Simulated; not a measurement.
# Li2Co2S8, LDA +U: a self-consistent calculation at fixed positions

Program: an electronic-structure code (development build), plane waves with its own PAW datasets. The cell is a known structure type with other elements put in, at an estimated volume. It was generated, and needn't be a real material.

## Input

Lengths are in Å, energies in eV and positions fractional. Keys for the starting density, mixing and convergence are left out.

```yaml
crystal:
  lattice:
    - [6.38291576, 0.0, 0.0]
    - [0.0, 5.46377345, 0.0]
    - [-2.65786851, 0.0, 5.93702528]
  atoms:
    - { symbol: Li, position: [0.5, 0.5, 0.0] }
    - { symbol: Li, position: [0.5, 0.0, 0.5] }
    - { symbol: Co, position: [0.0, 0.0, 0.0], spin: 3.0 }
    - { symbol: Co, position: [0.0, 0.5, 0.5], spin: 3.0 }
    - { symbol: S, position: [0.8532, 0.7948, 0.6684] }
    - { symbol: S, position: [0.1468, 0.2948, 0.8316] }
    - { symbol: S, position: [0.1468, 0.2052, 0.3316] }
    - { symbol: S, position: [0.8532, 0.7052, 0.1684] }
    - { symbol: S, position: [0.3246, 0.6853, 0.6213] }
    - { symbol: S, position: [0.6754, 0.1853, 0.8787] }
    - { symbol: S, position: [0.6754, 0.3147, 0.3787] }
    - { symbol: S, position: [0.3246, 0.8147, 0.1213] }
kpoints:
  mp_grid: { grid: [3, 4, 3], shift: [0.5, 0.0, 0.5] }
magnetization:
  spin_polarized: true
scf:
  occupations: { method: fermi_dirac }
  lower_state_search: "off"
hamiltonian:
  pseudopotentials: { kind: paw }
  xc: lda
  hubbard:
    projectors: all-electron-ortho-atomic
    sites: [{ species: Co, l: d, u_eff: 3.47 }]
total_charge: -1
basis:
  ecutwfc: 420
```

## Result

- Free energy: -17474.8093 eV per cell, -1456.2341 eV per atom (its zero depends on the PAW datasets)
- Energy extrapolated to zero smearing: -17474.5988 eV per cell
- Valence electrons: 89
- k-points at the start of the run: 15
- Spin: collinear, with every site's spin moment under 0.01 μB

Electrons near each atom are the smooth valence density's integral over a sphere (radii in Å: Li 1.40, Co 1.39, S 1.32). The spheres may overlap, only waves up to 11 Å⁻¹ are summed, and the values aren't ionic charges.

| Atom | Electrons |
|---|---|
| Li 1 | 3.36 |
| Li 2 | 3.36 |
| Co 3 | 17.45 |
| Co 4 | 17.45 |
| S 5 | 5.18 |
| S 6 | 5.18 |
| S 7 | 5.18 |
| S 8 | 5.18 |
| S 9 | 5.19 |
| S 10 | 5.19 |
| S 11 | 5.19 |
| S 12 | 5.19 |

Long-wave Fourier components of the smooth valence density, as its integral over the cell times exp(-iG·r), in electrons:

| h k l | d, Å | Re | Im |
|---|---|---|---|
| 1 0 0 | 5.826 | 28.8 | 0.00 |
| 0 1 1 | 4.020 | 26.1 | 0.00 |
| 0 1 -1 | 4.020 | 26.1 | 0.00 |
| 1 1 0 | 3.985 | 0.84 | 0.00 |
| 1 -1 0 | 3.985 | -0.84 | 0.00 |
| 1 1 -1 | 3.843 | 35.3 | 0.00 |
| 1 -1 -1 | 3.843 | 35.3 | 0.00 |
| 1 0 -2 | 3.233 | 20.8 | 0.00 |
| 0 0 2 | 2.969 | 24.1 | 0.00 |
| 1 1 1 | 2.949 | 22.2 | 0.00 |
| 1 -1 1 | 2.949 | 22.2 | 0.00 |
| 2 0 0 | 2.913 | 20.0 | 0.00 |
| 1 1 -2 | 2.782 | 3.23 | 0.00 |
| 1 -1 -2 | 2.782 | -3.23 | 0.00 |

This state isn't known to be the ground state.
